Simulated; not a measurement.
# C8H8, r2SCAN: a self-consistent calculation at fixed positions

Program: an electronic-structure code (development build), plane waves with its own PAW datasets. The cell is strained, with displaced atoms. It was generated, and needn't be a real material.

## Input

Lengths are in Å, energies in eV and positions fractional. Keys for the starting density, mixing and convergence are left out.

```yaml
crystal:
  lattice:
    - [6.234974, 0.022287, -0.016535]
    - [0.022287, 5.971543, -0.189169]
    - [-0.016535, -0.189169, 6.274405]
  atoms:
    - { symbol: C, position: [0.049154, 0.049841, 0.04363] }
    - { symbol: C, position: [0.456467, 0.950525, 0.540492] }
    - { symbol: C, position: [0.572183, 0.464037, 0.943097] }
    - { symbol: C, position: [0.94985, 0.560142, 0.456282] }
    - { symbol: C, position: [0.949686, 0.954939, 0.939387] }
    - { symbol: C, position: [0.579028, 0.05008, 0.437828] }
    - { symbol: C, position: [0.463168, 0.551341, 0.038944] }
    - { symbol: C, position: [0.05117, 0.451782, 0.549468] }
    - { symbol: H, position: [0.142356, 0.162827, 0.151133] }
    - { symbol: H, position: [0.343866, 0.835761, 0.670982] }
    - { symbol: H, position: [0.651546, 0.347795, 0.846808] }
    - { symbol: H, position: [0.860991, 0.642319, 0.356846] }
    - { symbol: H, position: [0.842691, 0.858149, 0.852594] }
    - { symbol: H, position: [0.663448, 0.141927, 0.339272] }
    - { symbol: H, position: [0.370799, 0.653858, 0.145272] }
    - { symbol: H, position: [0.152817, 0.345323, 0.635799] }
kpoints:
  mp_grid: { grid: [3, 3, 3], shift: [0.5, 0.5, 0.5] }
magnetization:
  spin_polarized: false
scf:
  occupations: { method: fermi_dirac }
  lower_state_search: "off"
hamiltonian:
  pseudopotentials: { kind: paw }
  xc: r2scan
basis:
  ecutwfc: 500
```

## Result

- Free energy: -2125.9518 eV per cell, -132.8720 eV per atom (its zero depends on the PAW datasets)
- Energy extrapolated to zero smearing: -2125.9518 eV per cell
- Valence electrons: 40
- k-points at the start of the run: 14
- Spin: not polarised

Electrons near each atom are the smooth valence density's integral over a sphere (radii in Å: C 1.06, H 0.66). The spheres may overlap, only waves up to 11 Å⁻¹ are summed, and the values aren't ionic charges.

| Atom | Electrons |
|---|---|
| C 1 | 4.98 |
| C 2 | 4.34 |
| C 3 | 5.11 |
| C 4 | 4.93 |
| C 5 | 5.06 |
| C 6 | 4.62 |
| C 7 | 5.08 |
| C 8 | 4.85 |
| H 9 | 0.83 |
| H 10 | 0.59 |
| H 11 | 0.93 |
| H 12 | 0.98 |
| H 13 | 0.93 |
| H 14 | 0.94 |
| H 15 | 0.88 |
| H 16 | 0.86 |

Long-wave Fourier components of the smooth valence density, as the integral over the cell of the density times exp(-iG·r), in electrons:

| h k l | d, Å | Re | Im |
|---|---|---|---|
| 0 0 1 | 6.265 | 0.09 | 0.41 |
| 1 0 0 | 6.235 | 0.39 | 1.62 |
| 0 1 0 | 5.963 | -0.06 | 0.42 |
| 0 1 -1 | 4.459 | 0.30 | 0.53 |
| 1 0 -1 | 4.430 | -0.58 | -0.30 |
| 1 0 1 | 4.409 | -0.36 | 0.45 |
| 1 1 0 | 4.325 | 0.44 | -0.28 |
| 1 -1 0 | 4.294 | 0.35 | 0.56 |
| 0 1 1 | 4.192 | -0.06 | -0.53 |
| 1 1 -1 | 3.642 | 20.2 | -2.39 |
| 1 -1 1 | 3.612 | 20.5 | 0.27 |
| 1 1 1 | 3.482 | 20.0 | -0.93 |
| 1 -1 -1 | 3.476 | 19.5 | -1.17 |
| 0 0 2 | 3.133 | 14.9 | 1.40 |

This state isn't known to be the ground state.
